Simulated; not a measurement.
# H4C2Se2, PBE: a self-consistent calculation at fixed positions

Program: an electronic-structure code (development build), plane waves with its own PAW datasets. The cell is a known structure type with other elements put in, at an estimated volume. It was generated, and needn't be a real material.

## Input

Lengths are in Å, energies in eV and positions fractional. Keys for the starting density, mixing and convergence are left out.

```yaml
crystal:
  lattice:
    - [1.478812, 2.561377, 0.0]
    - [-1.478812, 2.561377, 0.0]
    - [0.0, 0.0, 10.319437]
  atoms:
    - { symbol: H, position: [0.33333, 0.33334, 0.099] }
    - { symbol: H, position: [0.66666, 0.66667, 0.599] }
    - { symbol: H, position: [0.33333, 0.33334, 0.401] }
    - { symbol: H, position: [0.66667, 0.66667, 0.901] }
    - { symbol: C, position: [0.0, 0.0, 0.0] }
    - { symbol: C, position: [0.0, 0.0, 0.5] }
    - { symbol: Se, position: [0.66667, 0.66666, 0.25] }
    - { symbol: Se, position: [0.33334, 0.33333, 0.75] }
kpoints:
  mp_grid: { grid: [7, 7, 2], shift: [0.0, 0.0, 0.0] }
magnetization:
  spin_polarized: false
scf:
  occupations: { method: cold, width: 0.0338 }
  lower_state_search: "off"
hamiltonian:
  pseudopotentials: { kind: paw }
  xc: pbe
basis:
  ecutwfc: 420
```

## Result

- Free energy: -11487.0873 eV per cell, -1435.8859 eV per atom (its zero depends on the PAW datasets)
- Energy extrapolated to zero smearing: -11487.0869 eV per cell
- Valence electrons: 44
- k-points at the start of the run: 16
- Spin: not polarised

Electrons near each atom are the smooth valence density's integral over a sphere (radii in Å: H 0.66, C 1.06, Se 1.40). The spheres may overlap, only waves up to 11 Å⁻¹ are summed, and the values aren't ionic charges.

| Atom | Electrons |
|---|---|
| H 1 | 0.49 |
| H 2 | 0.49 |
| H 3 | 0.49 |
| H 4 | 0.49 |
| C 5 | 3.01 |
| C 6 | 3.01 |
| Se 7 | 14.71 |
| Se 8 | 14.71 |

Long-wave Fourier components of the smooth valence density, as the integral over the cell of the density times exp(-iG·r), in electrons:

| h k l | d, Å | Re | Im |
|---|---|---|---|
| 0 0 2 | 5.160 | -19.8 | 0.00 |
| 0 0 4 | 2.580 | 21.2 | 0.00 |
| 0 1 0 | 2.561 | -7.22 | 0.00 |
| 1 0 0 | 2.561 | -7.22 | 0.00 |
| 1 1 0 | 2.561 | -7.22 | 0.00 |
| 0 1 1 | 2.486 | 15.4 | 0.00 |
| 0 1 -1 | 2.486 | -15.4 | 0.00 |
| 1 0 1 | 2.486 | 15.4 | 0.00 |
| 1 0 -1 | 2.486 | -15.4 | 0.00 |
| 1 1 1 | 2.486 | -15.4 | 0.00 |
| 1 1 -1 | 2.486 | 15.4 | 0.00 |
| 0 1 2 | 2.294 | 11.3 | 0.00 |
| 0 1 -2 | 2.294 | 11.3 | 0.00 |
| 1 0 2 | 2.294 | 11.3 | 0.00 |

This state isn't known to be the ground state.
